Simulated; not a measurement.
# Pr9In3O3, a composed functional: a self-consistent calculation at fixed positions

Program: an electronic-structure code (development build), plane waves with its own PAW datasets. The cell is a slab in vacuum. It was generated, and needn't be a real material.

## Input

Lengths are in Å, energies in eV and positions fractional. Keys for the starting density, mixing and convergence are left out.

```yaml
crystal:
  lattice:
    - [4.909694, 0.0, 0.0]
    - [0.233163, 7.003905, 0.0]
    - [0.0, 0.0, 23.239356]
  atoms:
    - { symbol: Pr, position: [0.49329, 0.368607, 0.036067] }
    - { symbol: Pr, position: [0.470157, 0.861466, 0.18243] }
    - { symbol: Pr, position: [0.474931, 0.38662, 0.336501] }
    - { symbol: Pr, position: [0.482851, 0.879111, 0.036222] }
    - { symbol: Pr, position: [0.475576, 0.387126, 0.185426] }
    - { symbol: Pr, position: [0.469487, 0.884923, 0.331709] }
    - { symbol: Pr, position: [0.983075, 0.129349, 0.110493] }
    - { symbol: Pr, position: [0.971544, 0.627997, 0.259253] }
    - { symbol: Pr, position: [0.93744, 0.146224, 0.408493] }
    - { symbol: In, position: [0.990072, 0.625645, 0.110956] }
    - { symbol: In, position: [0.954081, 0.127438, 0.260564] }
    - { symbol: In, position: [0.950493, 0.630818, 0.407192] }
    - { symbol: O, position: [0.49013, 0.130409, 0.113556] }
    - { symbol: O, position: [0.463557, 0.639519, 0.262001] }
    - { symbol: O, position: [0.435362, 0.135504, 0.403965] }
kpoints:
  mp_grid: { grid: [4, 3, 1], shift: [0.5, 0.5, 0.0] }
magnetization:
  spin_polarized: false
scf:
  occupations: { method: fermi_dirac }
  lower_state_search: "off"
hamiltonian:
  pseudopotentials: { kind: paw }
  xc: { exchange: rpbe, correlation: pbe }
basis:
  ecutwfc: 420
```

## Result

- Free energy: -81030.8717 eV per cell, -5402.0581 eV per atom (its zero depends on the PAW datasets)
- Energy extrapolated to zero smearing: -81029.0319 eV per cell
- Valence electrons: 174
- k-points at the start of the run: 6
- Spin: not polarised

Electrons near each atom are the smooth valence density's integral over a sphere (radii in Å: Pr 1.40, In 1.40, O 0.95). The spheres may overlap, only waves up to 11 Å⁻¹ are summed, and the values aren't ionic charges.

| Atom | Electrons |
|---|---|
| Pr 1 | 10.48 |
| Pr 2 | 10.55 |
| Pr 3 | 10.53 |
| Pr 4 | 10.47 |
| Pr 5 | 10.53 |
| Pr 6 | 10.51 |
| Pr 7 | 10.53 |
| Pr 8 | 10.54 |
| Pr 9 | 10.44 |
| In 10 | 11.50 |
| In 11 | 11.50 |
| In 12 | 11.43 |
| O 13 | 5.67 |
| O 14 | 5.70 |
| O 15 | 5.63 |

Long-wave Fourier components of the smooth valence density, as its integral over the cell times exp(-iG·r), in electrons:

| h k l | d, Å | Re | Im |
|---|---|---|---|
| 0 0 1 | 23.239 | 18.1 | -121 |
| 0 0 2 | 11.620 | -19.7 | -5.61 |
| 0 0 3 | 7.747 | 14.8 | -32.4 |
| 0 1 0 | 7.004 | 1.63 | -3.45 |
| 0 1 1 | 6.706 | 1.19 | 1.33 |
| 0 1 -1 | 6.706 | 1.00 | -0.04 |
| 0 1 2 | 5.998 | 6.01 | -7.96 |
| 0 1 -2 | 5.998 | 4.21 | -6.09 |
| 0 0 4 | 5.810 | -17.9 | -10.0 |
| 0 1 3 | 5.195 | -10.6 | -7.24 |
| 0 1 -3 | 5.195 | 10.5 | 7.15 |
| 1 0 0 | 4.907 | -12.8 | 1.56 |
| 1 0 1 | 4.801 | -15.6 | 2.27 |
| 1 0 -1 | 4.801 | -17.1 | -10.1 |

This state isn't known to be the ground state.
